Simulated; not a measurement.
# Pt2Rb4Cl12, a composed functional: a self-consistent calculation at fixed positions

Program: an electronic-structure code (development build), plane waves with its own PAW datasets. The cell is disordered. It was generated, and needn't be a real material.

## Input

Lengths are in Å, energies in eV and positions fractional. Keys for the starting density, mixing and convergence are left out.

```yaml
crystal:
  lattice:
    - [8.217916, -0.559666, -0.186625]
    - [-1.879817, 7.074771, 0.320762]
    - [-0.733021, -0.548101, 9.688025]
  atoms:
    - { symbol: Pt, position: [0.764851, 0.279312, 0.458442] }
    - { symbol: Pt, position: [0.077521, 0.40871, 0.288722] }
    - { symbol: Rb, position: [0.527897, 0.623872, 0.419544] }
    - { symbol: Rb, position: [0.451854, 0.849095, 0.792427] }
    - { symbol: Rb, position: [0.251769, 0.025354, 0.414913] }
    - { symbol: Rb, position: [0.816606, 0.650816, 0.0832] }
    - { symbol: Cl, position: [0.976763, 0.579011, 0.75755] }
    - { symbol: Cl, position: [0.384046, 0.822361, 0.133916] }
    - { symbol: Cl, position: [0.780365, 0.267999, 0.873709] }
    - { symbol: Cl, position: [0.292501, 0.296926, 0.116291] }
    - { symbol: Cl, position: [0.958303, 0.142362, 0.06314] }
    - { symbol: Cl, position: [0.152165, 0.982002, 0.947326] }
    - { symbol: Cl, position: [0.256833, 0.220696, 0.750357] }
    - { symbol: Cl, position: [0.719355, 0.019391, 0.232276] }
    - { symbol: Cl, position: [0.159923, 0.535707, 0.983535] }
    - { symbol: Cl, position: [0.566419, 0.313576, 0.673854] }
    - { symbol: Cl, position: [0.54671, 0.179645, 0.059093] }
    - { symbol: Cl, position: [0.111062, 0.413172, 0.582427] }
kpoints:
  mp_grid: { grid: [3, 3, 2], shift: [0.5, 0.5, 0.0] }
magnetization:
  spin_polarized: false
scf:
  occupations: { method: fermi_dirac }
  lower_state_search: "off"
hamiltonian:
  pseudopotentials: { kind: paw }
  xc: { exchange: r2scan, correlation: pbesol }
basis:
  ecutwfc: 500
```

## Result

- Free energy: -51279.0091 eV per cell, -2848.8338 eV per atom (its zero depends on the PAW datasets)
- Energy extrapolated to zero smearing: -51278.7652 eV per cell
- Valence electrons: 156
- k-points at the start of the run: 10
- Spin: not polarised

Electrons near each atom are the smooth valence density's integral over a sphere (radii in Å: Pt 1.40, Rb 1.40, Cl 1.28). The spheres may overlap, only waves up to 11 Å⁻¹ are summed, and the values aren't ionic charges.

| Atom | Electrons |
|---|---|
| Pt 1 | 16.55 |
| Pt 2 | 16.56 |
| Rb 3 | 7.45 |
| Rb 4 | 7.45 |
| Rb 5 | 7.44 |
| Rb 6 | 7.45 |
| Cl 7 | 6.12 |
| Cl 8 | 6.12 |
| Cl 9 | 6.08 |
| Cl 10 | 6.11 |
| Cl 11 | 6.10 |
| Cl 12 | 6.12 |
| Cl 13 | 6.09 |
| Cl 14 | 6.14 |
| Cl 15 | 6.07 |
| Cl 16 | 6.13 |
| Cl 17 | 6.12 |
| Cl 18 | 6.09 |

Long-wave Fourier components of the smooth valence density, as its integral over the cell times exp(-iG·r), in electrons:

| h k l | d, Å | Re | Im |
|---|---|---|---|
| 0 0 1 | 9.686 | 5.84 | -16.2 |
| 1 0 0 | 7.763 | 10.2 | -4.80 |
| 0 1 0 | 6.934 | -13.7 | -36.6 |
| 1 0 -1 | 6.364 | 1.58 | -2.38 |
| 1 -1 0 | 6.276 | -30.2 | 10.7 |
| 1 0 1 | 5.791 | 5.81 | -17.4 |
| 0 1 -1 | 5.701 | 17.3 | 11.6 |
| 0 1 1 | 5.577 | 9.12 | 14.9 |
| 1 -1 -1 | 5.409 | -12.7 | -3.23 |
| 1 -1 1 | 5.135 | 26.9 | -3.07 |
| 0 0 2 | 4.843 | 4.37 | 4.81 |
| 1 1 0 | 4.499 | -10.3 | -12.9 |
| 1 0 -2 | 4.299 | 0.83 | 4.92 |
| 1 1 -1 | 4.196 | -7.37 | 3.39 |

This state isn't known to be the ground state.
